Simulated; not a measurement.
# Fe2Nb2O8, PBE: a self-consistent calculation at fixed positions

Program: an electronic-structure code (development build), plane waves with its own PAW datasets. The cell is strained, with displaced atoms. It was generated, and needn't be a real material.

## Input

Lengths are in Å, energies in eV and positions fractional. Keys for the starting density, mixing and convergence are left out.

```yaml
crystal:
  lattice:
    - [4.844235, -0.005758, -0.010326]
    - [-0.006468, 5.496997, 0.014524]
    - [-0.014308, 0.012017, 4.523345]
  atoms:
    - { symbol: Fe, position: [0.229552, 0.637478, 0.500854] }
    - { symbol: Fe, position: [0.729374, 0.321687, 0.500069] }
    - { symbol: Nb, position: [0.273028, 0.134778, 0.012812] }
    - { symbol: Nb, position: [0.753709, 0.805597, 0.012405] }
    - { symbol: O, position: [0.937483, 0.14159, 0.777017] }
    - { symbol: O, position: [0.596821, 0.079523, 0.258171] }
    - { symbol: O, position: [0.104031, 0.875987, 0.240833] }
    - { symbol: O, position: [0.423831, 0.868971, 0.81234] }
    - { symbol: O, position: [0.432472, 0.39556, 0.752244] }
    - { symbol: O, position: [0.11818, 0.42436, 0.272012] }
    - { symbol: O, position: [0.597323, 0.608558, 0.30825] }
    - { symbol: O, position: [0.902526, 0.611293, 0.699345] }
kpoints:
  mp_grid: { grid: [4, 4, 4], shift: [0.0, 0.0, 0.0] }
magnetization:
  spin_polarized: false
scf:
  occupations: { method: fermi_dirac }
  lower_state_search: "off"
hamiltonian:
  pseudopotentials: { kind: paw }
  xc: pbe
basis:
  ecutwfc: 420
```

## Result

- Free energy: -22606.2454 eV per cell, -1883.8538 eV per atom (its zero depends on the PAW datasets)
- Energy extrapolated to zero smearing: -22606.0758 eV per cell
- Valence electrons: 106
- k-points at the start of the run: 36
- Spin: not polarised

Electrons near each atom are the smooth valence density's integral over a sphere (radii in Å: Fe 1.40, Nb 1.40, O 0.95). The spheres may overlap, only waves up to 11 Å⁻¹ are summed, and the values aren't ionic charges.

| Atom | Electrons |
|---|---|
| Fe 1 | 17.37 |
| Fe 2 | 16.71 |
| Nb 3 | 12.34 |
| Nb 4 | 12.28 |
| O 5 | 5.74 |
| O 6 | 5.85 |
| O 7 | 5.85 |
| O 8 | 5.90 |
| O 9 | 5.72 |
| O 10 | 5.77 |
| O 11 | 5.78 |
| O 12 | 5.77 |

Long-wave Fourier components of the smooth valence density, as its integral over the cell times exp(-iG·r), in electrons:

| h k l | d, Å | Re | Im |
|---|---|---|---|
| 0 1 0 | 5.497 | -6.85 | 2.07 |
| 1 0 0 | 4.844 | -2.06 | -0.19 |
| 0 0 1 | 4.523 | -9.67 | -1.70 |
| 1 -1 0 | 3.639 | -8.80 | -2.38 |
| 1 1 0 | 3.630 | 5.75 | 3.09 |
| 0 1 1 | 3.502 | 28.0 | 0.51 |
| 0 1 -1 | 3.484 | 23.3 | 4.29 |
| 1 0 -1 | 3.315 | -0.55 | -2.40 |
| 1 0 1 | 3.297 | -2.85 | -1.97 |
| 1 -1 -1 | 2.845 | 26.5 | -2.06 |
| 1 1 -1 | 2.832 | -29.8 | -8.85 |
| 1 1 1 | 2.830 | -23.4 | -4.55 |
| 1 -1 1 | 2.825 | 25.8 | -0.20 |
| 0 2 0 | 2.748 | -7.43 | -4.27 |

This state isn't known to be the ground state.
